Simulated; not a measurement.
# Li2Zn2P2, PBE: a self-consistent calculation at fixed positions

Program: an electronic-structure code (development build), plane waves with its own PAW datasets. The cell is strained, with displaced atoms. It was generated, and needn't be a real material.

## Input

Lengths are in Å, energies in eV and positions fractional. Keys for the starting density, mixing and convergence are left out.

```yaml
crystal:
  lattice:
    - [-2.775638, 5.455602, 2.803414]
    - [2.804426, 0.031694, 2.768815]
    - [2.87738, 2.799303, -0.041261]
  atoms:
    - { symbol: Li, position: [0.389825, 0.131991, 0.710425] }
    - { symbol: Li, position: [0.884632, 0.631392, 0.760809] }
    - { symbol: Zn, position: [0.169612, 0.347787, 0.211973] }
    - { symbol: Zn, position: [0.616094, 0.851058, 0.23136] }
    - { symbol: P, position: [0.02188, 0.013187, 0.943528] }
    - { symbol: P, position: [0.512386, 0.525735, 0.020631] }
kpoints:
  mp_grid: { grid: [3, 5, 6], shift: [0.0, 0.0, 0.5] }
magnetization:
  spin_polarized: false
scf:
  occupations: { method: fermi_dirac }
  lower_state_search: "off"
hamiltonian:
  pseudopotentials: { kind: paw }
  xc: pbe
basis:
  ecutwfc: 420
```

## Result

- Free energy: -8561.0704 eV per cell, -1426.8451 eV per atom (its zero depends on the PAW datasets)
- Energy extrapolated to zero smearing: -8561.0702 eV per cell
- Valence electrons: 40
- k-points at the start of the run: 45
- Spin: not polarised

Electrons near each atom are the smooth valence density's integral over a sphere (radii in Å: Li 1.40, Zn 1.40, P 1.39). The spheres may overlap, only waves up to 11 Å⁻¹ are summed, and the values aren't ionic charges.

| Atom | Electrons |
|---|---|
| Li 1 | 3.34 |
| Li 2 | 3.12 |
| Zn 3 | 11.56 |
| Zn 4 | 11.58 |
| P 5 | 4.69 |
| P 6 | 5.05 |

Long-wave Fourier components of the smooth valence density, as the integral over the cell of the density times exp(-iG·r), in electrons:

| h k l | d, Å | Re | Im |
|---|---|---|---|
| 1 0 0 | 6.412 | -2.87 | -2.47 |
| 0 1 1 | 3.411 | -1.02 | 0.66 |
| 1 0 1 | 3.377 | -1.05 | 2.68 |
| 0 1 0 | 3.352 | 0.14 | 0.05 |
| 0 0 1 | 3.293 | 7.08 | -13.0 |
| 1 1 1 | 3.229 | 0.12 | 12.6 |
| 2 0 0 | 3.206 | 1.05 | -13.1 |
| 1 -1 0 | 3.181 | 8.60 | 12.7 |
| 1 -1 -1 | 2.832 | -14.7 | 7.08 |
| 1 1 0 | 2.798 | -16.5 | -1.09 |
| 2 0 1 | 2.755 | -16.0 | 0.62 |
| 1 0 -1 | 2.622 | 2.01 | -3.47 |
| 2 1 1 | 2.544 | 2.86 | -2.22 |
| 2 -1 0 | 2.521 | 2.02 | -4.94 |

This state isn't known to be the ground state.
